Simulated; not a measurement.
# Pd4H16Rb8, a composed functional: a self-consistent calculation at fixed positions

Program: an electronic-structure code (development build), plane waves with its own PAW datasets. The cell is strained, with displaced atoms. It was generated, and needn't be a real material.

## Input

Lengths are in Å, energies in eV and positions fractional. Keys for the starting density, mixing and convergence are left out.

```yaml
crystal:
  lattice:
    - [11.355277, -0.081557, -0.131535]
    - [-0.040778, 5.625441, 0.001846]
    - [-0.09588, 0.002691, 8.342261]
  atoms:
    - { symbol: Pd, position: [0.99983, 0.9914, 0.005091] }
    - { symbol: Pd, position: [0.492499, 0.003096, 0.001632] }
    - { symbol: Pd, position: [0.250892, 0.506709, 0.49904] }
    - { symbol: Pd, position: [0.755579, 0.503685, 0.501153] }
    - { symbol: H, position: [0.09994, 0.216594, 0.996603] }
    - { symbol: H, position: [0.596143, 0.195641, 0.996128] }
    - { symbol: H, position: [0.150169, 0.702524, 0.501793] }
    - { symbol: H, position: [0.65007, 0.703095, 0.504861] }
    - { symbol: H, position: [0.394102, 0.790763, 0.996212] }
    - { symbol: H, position: [0.904246, 0.799472, 0.990373] }
    - { symbol: H, position: [0.348778, 0.312342, 0.494704] }
    - { symbol: H, position: [0.849457, 0.283264, 0.497519] }
    - { symbol: H, position: [0.000339, 0.994533, 0.200527] }
    - { symbol: H, position: [0.500594, 0.99886, 0.199265] }
    - { symbol: H, position: [0.250688, 0.504676, 0.694062] }
    - { symbol: H, position: [0.748092, 0.498966, 0.704006] }
    - { symbol: H, position: [0.256545, 0.507284, 0.304355] }
    - { symbol: H, position: [0.754129, 0.493977, 0.305136] }
    - { symbol: H, position: [0.996896, 0.010993, 0.802896] }
    - { symbol: H, position: [0.503902, 0.001464, 0.800193] }
    - { symbol: Rb, position: [0.999276, 0.507839, 0.246717] }
    - { symbol: Rb, position: [0.497526, 0.490163, 0.25594] }
    - { symbol: Rb, position: [0.002403, 0.485709, 0.75837] }
    - { symbol: Rb, position: [0.504476, 0.496882, 0.747748] }
    - { symbol: Rb, position: [0.247071, 0.002919, 0.250247] }
    - { symbol: Rb, position: [0.748101, 0.002532, 0.247811] }
    - { symbol: Rb, position: [0.245762, 0.995686, 0.753484] }
    - { symbol: Rb, position: [0.746363, 0.99549, 0.741287] }
kpoints:
  mp_grid: { grid: [2, 3, 2], shift: [0.0, 0.5, 0.0] }
magnetization:
  spin_polarized: false
scf:
  occupations: { method: fermi_dirac, width: 0.0134 }
  lower_state_search: "off"
hamiltonian:
  pseudopotentials: { kind: paw }
  xc: { exchange: { pbe: 0.64, slater: 0.36 }, correlation: vwn5 }
basis:
  ecutwfc: 420
```

## Result

- Free energy: -54188.4067 eV per cell, -1935.3002 eV per atom (its zero depends on the PAW datasets)
- Energy extrapolated to zero smearing: -54188.4067 eV per cell
- Valence electrons: 160
- k-points at the start of the run: 8
- Spin: not polarised

Electrons near each atom are the smooth valence density's integral over a sphere (radii in Å: Pd 1.40, H 0.66, Rb 1.40). The spheres may overlap, only waves up to 11 Å⁻¹ are summed, and the values aren't ionic charges.

| Atom | Electrons |
|---|---|
| Pd 1 | 17.77 |
| Pd 2 | 17.74 |
| Pd 3 | 17.83 |
| Pd 4 | 17.69 |
| H 5 | 0.68 |
| H 6 | 0.72 |
| H 7 | 0.72 |
| H 8 | 0.69 |
| H 9 | 0.70 |
| H 10 | 0.76 |
| H 11 | 0.73 |
| H 12 | 0.69 |
| H 13 | 0.71 |
| H 14 | 0.70 |
| H 15 | 0.71 |
| H 16 | 0.68 |
| H 17 | 0.71 |
| H 18 | 0.70 |
| H 19 | 0.68 |
| H 20 | 0.68 |
| Rb 21 | 7.48 |
| Rb 22 | 7.48 |
| Rb 23 | 7.48 |
| Rb 24 | 7.48 |
| Rb 25 | 7.48 |
| Rb 26 | 7.48 |
| Rb 27 | 7.48 |
| Rb 28 | 7.48 |

Long-wave Fourier components of the smooth valence density, as its integral over the cell times exp(-iG·r), in electrons:

| h k l | d, Å | Re | Im |
|---|---|---|---|
| 1 0 0 | 11.352 | 0.62 | -0.86 |
| 0 0 1 | 8.341 | -0.05 | -0.58 |
| 1 0 -1 | 6.797 | 1.00 | -0.84 |
| 1 0 1 | 6.649 | -0.04 | -1.58 |
| 2 0 0 | 5.676 | -0.02 | 1.50 |
| 0 1 0 | 5.625 | -0.05 | 0.90 |
| 1 -1 0 | 5.069 | -0.72 | -1.79 |
| 1 1 0 | 5.011 | 0.11 | 0.87 |
| 2 0 -1 | 4.744 | 63.9 | 0.84 |
| 0 1 1 | 4.664 | 64.1 | -1.18 |
| 0 1 -1 | 4.663 | 63.9 | 0.12 |
| 2 0 1 | 4.643 | 65.8 | -0.44 |
| 1 -1 -1 | 4.353 | 0.72 | -1.90 |
| 1 1 -1 | 4.314 | -2.28 | 0.27 |

This state isn't known to be the ground state.
